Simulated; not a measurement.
# CH4, PBE: a self-consistent calculation at fixed positions

Program: an electronic-structure code (development build), plane waves with its own PAW datasets. The system is an isolated atom, molecule or cluster in a periodic box.

## Input

Lengths are in Å, energies in eV and positions fractional. Keys for the starting density, mixing and convergence are left out.

```yaml
crystal:
  lattice:
    - [9.16605, 0.0, 0.0]
    - [0.0, 9.368766, 0.0]
    - [0.0, 0.0, 9.303778]
  atoms:
    - { symbol: C, position: [0.53473877, 0.502813853, 0.483727931] }
    - { symbol: H, position: [0.577508798, 0.41059577, 0.440456918] }
    - { symbol: H, position: [0.419676472, 0.485588309, 0.4971617] }
    - { symbol: H, position: [0.551074252, 0.58940423, 0.413463808] }
    - { symbol: H, position: [0.580323528, 0.528788808, 0.586536192] }
kpoints:
  mp_grid: { grid: [1, 1, 1], shift: [0.0, 0.0, 0.0] }
magnetization:
  spin_polarized: false
scf:
  occupations: { method: fixed }
  lower_state_search: "off"
hamiltonian:
  pseudopotentials: { kind: paw }
  xc: pbe
basis:
  ecutwfc: 420
```

## Result

- Free energy: -315.5727 eV per cell, -63.1145 eV per atom (its zero depends on the PAW datasets)
- Valence electrons: 8
- k-points at the start of the run: 1
- Spin: not polarised

Electrons near each atom are the smooth valence density's integral over a sphere (radii in Å: C 1.06, H 0.66). The spheres may overlap, only waves up to 11 Å⁻¹ are summed, and the values aren't ionic charges.

| Atom | Electrons |
|---|---|
| C 1 | 4.75 |
| H 2 | 0.95 |
| H 3 | 0.89 |
| H 4 | 0.92 |
| H 5 | 0.89 |

Long-wave Fourier components of the smooth valence density, as its integral over the cell times exp(-iG·r), in electrons:

| h k l | d, Å | Re | Im |
|---|---|---|---|
| 0 1 0 | 9.369 | -7.31 | 0.15 |
| 0 0 1 | 9.304 | -7.26 | -0.75 |
| 1 0 0 | 9.166 | -7.12 | 1.56 |
| 0 1 1 | 6.602 | 6.65 | 0.52 |
| 0 1 -1 | 6.602 | 6.65 | -0.70 |
| 1 1 0 | 6.552 | 6.46 | -1.54 |
| 1 -1 0 | 6.552 | 6.57 | -1.22 |
| 1 0 1 | 6.529 | 6.62 | -0.67 |
| 1 0 -1 | 6.529 | 6.32 | -2.06 |
| 1 1 1 | 5.357 | -6.02 | 0.70 |
| 1 1 -1 | 5.357 | -5.78 | 1.92 |
| 1 -1 1 | 5.357 | -6.07 | 0.56 |
| 1 -1 -1 | 5.357 | -5.88 | 1.64 |
| 0 2 0 | 4.684 | 5.61 | -0.26 |

This state isn't known to be the ground state.
